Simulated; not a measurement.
# Be2Hg8Ge2, PBE: a self-consistent calculation at fixed positions

Program: an electronic-structure code (development build), plane waves with its own PAW datasets. The cell is a known structure type with other elements put in, at an estimated volume. It was generated, and needn't be a real material.

## Input

Lengths are in Å, energies in eV and positions fractional. Keys for the starting density, mixing and convergence are left out.

```yaml
crystal:
  lattice:
    - [0.0, 6.108718, 0.0]
    - [6.108718, 0.0, 0.0]
    - [3.054359, 3.054359, -6.622171]
  atoms:
    - { symbol: Be, position: [0.5, 0.5, 0.0] }
    - { symbol: Be, position: [0.25, 0.75, 0.5] }
    - { symbol: Hg, position: [0.2548, 0.3486, 0.8356] }
    - { symbol: Hg, position: [0.0986, 0.1596, 0.3356] }
    - { symbol: Hg, position: [0.9096, 0.8158, 0.8356] }
    - { symbol: Hg, position: [0.5658, 0.5048, 0.3356] }
    - { symbol: Hg, position: [0.4952, 0.9014, 0.6644] }
    - { symbol: Hg, position: [0.6514, 0.0904, 0.1644] }
    - { symbol: Hg, position: [0.8404, 0.4342, 0.6644] }
    - { symbol: Hg, position: [0.1842, 0.7452, 0.1644] }
    - { symbol: Ge, position: [0.0, 0.0, 0.0] }
    - { symbol: Ge, position: [0.75, 0.25, 0.5] }
kpoints:
  mp_grid: { grid: [3, 3, 3], shift: [0.0, 0.0, 0.5] }
magnetization:
  spin_polarized: false
scf:
  occupations: { method: cold, width: 0.2484 }
  lower_state_search: "off"
hamiltonian:
  pseudopotentials: { kind: paw }
  xc: pbe
basis:
  ecutwfc: 420
```

## Result

- Free energy: -119273.0182 eV per cell, -9939.4182 eV per atom (its zero depends on the PAW datasets)
- Energy extrapolated to zero smearing: -119273.0244 eV per cell
- Valence electrons: 192
- k-points at the start of the run: 6
- Spin: not polarised

Electrons near each atom are the smooth valence density's integral over a sphere (radii in Å: Be 1.31, Hg 1.40, Ge 1.40). The spheres may overlap, only waves up to 11 Å⁻¹ are summed, and the values aren't ionic charges.

| Atom | Electrons |
|---|---|
| Be 1 | 1.53 |
| Be 2 | 1.53 |
| Hg 3 | 18.76 |
| Hg 4 | 18.76 |
| Hg 5 | 18.76 |
| Hg 6 | 18.76 |
| Hg 7 | 18.76 |
| Hg 8 | 18.76 |
| Hg 9 | 18.76 |
| Hg 10 | 18.76 |
| Ge 11 | 14.25 |
| Ge 12 | 14.25 |

Long-wave Fourier components of the smooth valence density, as its integral over the cell times exp(-iG·r), in electrons:

| h k l | d, Å | Re | Im |
|---|---|---|---|
| 0 1 0 | 5.547 | 12.2 | -12.2 |
| 0 1 1 | 5.547 | 12.2 | 12.2 |
| 1 0 0 | 5.547 | 12.2 | 12.2 |
| 1 0 1 | 5.547 | 12.2 | -12.2 |
| 1 1 0 | 3.618 | 20.1 | 0.00 |
| 1 1 2 | 3.618 | 20.1 | 0.00 |
| 1 -1 1 | 3.618 | 20.1 | 0.00 |
| 1 -1 -1 | 3.618 | 20.1 | 0.00 |
| 0 1 2 | 3.578 | 26.2 | -26.2 |
| 0 1 -1 | 3.578 | 26.2 | 26.2 |
| 1 0 2 | 3.578 | 26.2 | 26.2 |
| 1 0 -1 | 3.578 | 26.2 | -26.2 |
| 0 0 2 | 3.311 | -29.3 | 0.00 |
| 0 2 1 | 3.054 | -57.4 | 0.00 |

This state isn't known to be the ground state.
